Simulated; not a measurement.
# Bi2O4ISm, r2SCAN: a self-consistent calculation at fixed positions

Program: an electronic-structure code (development build), plane waves with its own PAW datasets. The cell is strained, with displaced atoms. It was generated, and needn't be a real material.

## Input

Lengths are in Å, energies in eV and positions fractional. Keys for the starting density, mixing and convergence are left out.

```yaml
crystal:
  lattice:
    - [4.021574, 7.3e-05, 0.002685]
    - [7.3e-05, 4.01493, -0.010824]
    - [0.006543, -0.026373, 9.684868]
  atoms:
    - { symbol: Bi, position: [0.497037, 0.521836, 0.762774] }
    - { symbol: Bi, position: [0.53022, 0.496708, 0.270528] }
    - { symbol: O, position: [0.494587, 0.949723, 0.852342] }
    - { symbol: O, position: [0.995794, 0.433898, 0.848576] }
    - { symbol: O, position: [0.547152, 0.965997, 0.137706] }
    - { symbol: O, position: [0.031774, 0.472484, 0.145851] }
    - { symbol: I, position: [0.050351, 0.93511, 0.493533] }
    - { symbol: Sm, position: [0.955841, 0.037578, 0.974845] }
kpoints:
  mp_grid: { grid: [5, 5, 2], shift: [0.0, 0.0, 0.5] }
magnetization:
  spin_polarized: false
scf:
  occupations: { method: fermi_dirac }
  lower_state_search: standard
hamiltonian:
  pseudopotentials: { kind: paw }
  xc: r2scan
basis:
  ecutwfc: 500
```

## Result

- Free energy: -42880.7550 eV per cell, -5360.0944 eV per atom (its zero depends on the PAW datasets)
- Energy extrapolated to zero smearing: -42880.6270 eV per cell
- Valence electrons: 87
- k-points at the start of the run: 25
- Spin: not polarised

Electrons near each atom are the smooth valence density's integral over a sphere (radii in Å: Bi 1.40, O 0.95, I 1.40, Sm 1.40). The spheres may overlap, only waves up to 11 Å⁻¹ are summed, and the values aren't ionic charges.

| Atom | Electrons |
|---|---|
| Bi 1 | 12.97 |
| Bi 2 | 12.54 |
| O 3 | 5.85 |
| O 4 | 5.82 |
| O 5 | 5.62 |
| O 6 | 5.61 |
| I 7 | 15.13 |
| Sm 8 | 13.89 |

Long-wave Fourier components of the smooth valence density, as its integral over the cell times exp(-iG·r), in electrons:

| h k l | d, Å | Re | Im |
|---|---|---|---|
| 0 0 1 | 9.685 | 12.2 | 1.98 |
| 0 0 2 | 4.842 | -2.32 | 9.02 |
| 1 0 0 | 4.022 | 2.76 | 1.23 |
| 0 1 0 | 4.015 | 2.40 | 3.25 |
| 0 1 -1 | 3.716 | 0.30 | -8.44 |
| 1 0 1 | 3.716 | 0.56 | 7.24 |
| 1 0 -1 | 3.712 | -2.83 | 5.89 |
| 0 1 1 | 3.702 | -0.34 | -5.55 |
| 0 0 3 | 3.228 | -18.7 | 1.20 |
| 0 1 -2 | 3.099 | 33.4 | 1.30 |
| 1 0 2 | 3.096 | 32.6 | -2.13 |
| 1 0 -2 | 3.092 | 33.4 | -2.30 |
| 0 1 2 | 3.083 | 34.7 | 1.89 |
| 1 1 0 | 2.841 | 15.5 | -3.78 |

This state isn't known to be the ground state.
